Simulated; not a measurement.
# TiAu2, HSE06: a self-consistent calculation at fixed positions

Program: an electronic-structure code (development build), plane waves with its own PAW datasets. The cell is a known structure type with other elements put in, at an estimated volume. It was generated, and needn't be a real material.

## Input

Lengths are in Å, energies in eV and positions fractional. Keys for the starting density, mixing and convergence are left out.

```yaml
crystal:
  lattice:
    - [0.0, 2.754021, 2.754021]
    - [2.754021, 0.0, 2.754021]
    - [2.754021, 2.754021, 0.0]
  atoms:
    - { symbol: Ti, position: [0.0, 0.0, 0.0] }
    - { symbol: Au, position: [0.25, 0.25, 0.25] }
    - { symbol: Au, position: [0.75, 0.75, 0.75] }
kpoints:
  mp_grid: { grid: [3, 3, 3], shift: [0, 0, 0] }
magnetization:
  spin_polarized: false
scf:
  occupations: { method: fermi_dirac }
hamiltonian:
  pseudopotentials: { kind: paw }
  xc: hse06
basis:
  ecutwfc: 420
```

## Result

The hybrid ran on the mesh above. Its free energy and density were then corrected to a 6×6×6 mesh, by adding the change that a PBE run showed between the two meshes.

- Free energy: -28799.8453 eV per cell, -9599.9484 eV per atom (its zero depends on the PAW datasets)
- Valence electrons: 50
- k-points at the start of the run: 4
- Spin: not polarised

Electrons near each atom are the smooth valence density's integral over a sphere (radii in Å: Ti 1.40, Au 1.40). The spheres may overlap, only waves up to 11 Å⁻¹ are summed, and the values aren't ionic charges.

| Atom | Electrons |
|---|---|
| Ti 1 | 12.34 |
| Au 2 | 18.63 |
| Au 3 | 18.63 |

Long-wave Fourier components of the smooth valence density, as its integral over the cell times exp(-iG·r), in electrons:

| h k l | d, Å | Re | Im |
|---|---|---|---|
| 0 1 0 | 3.180 | 7.63 | 0.00 |
| 1 0 0 | 3.180 | 7.63 | 0.00 |
| 0 0 1 | 3.180 | 7.63 | 0.00 |
| 1 1 1 | 3.180 | 7.63 | 0.00 |
| 0 1 1 | 2.754 | -14.8 | 0.00 |
| 1 0 1 | 2.754 | -14.8 | 0.00 |
| 1 1 0 | 2.754 | -14.8 | 0.00 |
| 0 1 -1 | 1.947 | 18.1 | 0.00 |
| 1 0 -1 | 1.947 | 18.1 | 0.00 |
| 1 1 2 | 1.947 | 18.1 | 0.00 |
| 1 2 1 | 1.947 | 18.1 | 0.00 |
| 1 -1 0 | 1.947 | 18.1 | 0.00 |
| 2 1 1 | 1.947 | 18.1 | 0.00 |
| 0 1 2 | 1.661 | 3.54 | 0.00 |

This state isn't known to be the ground state.
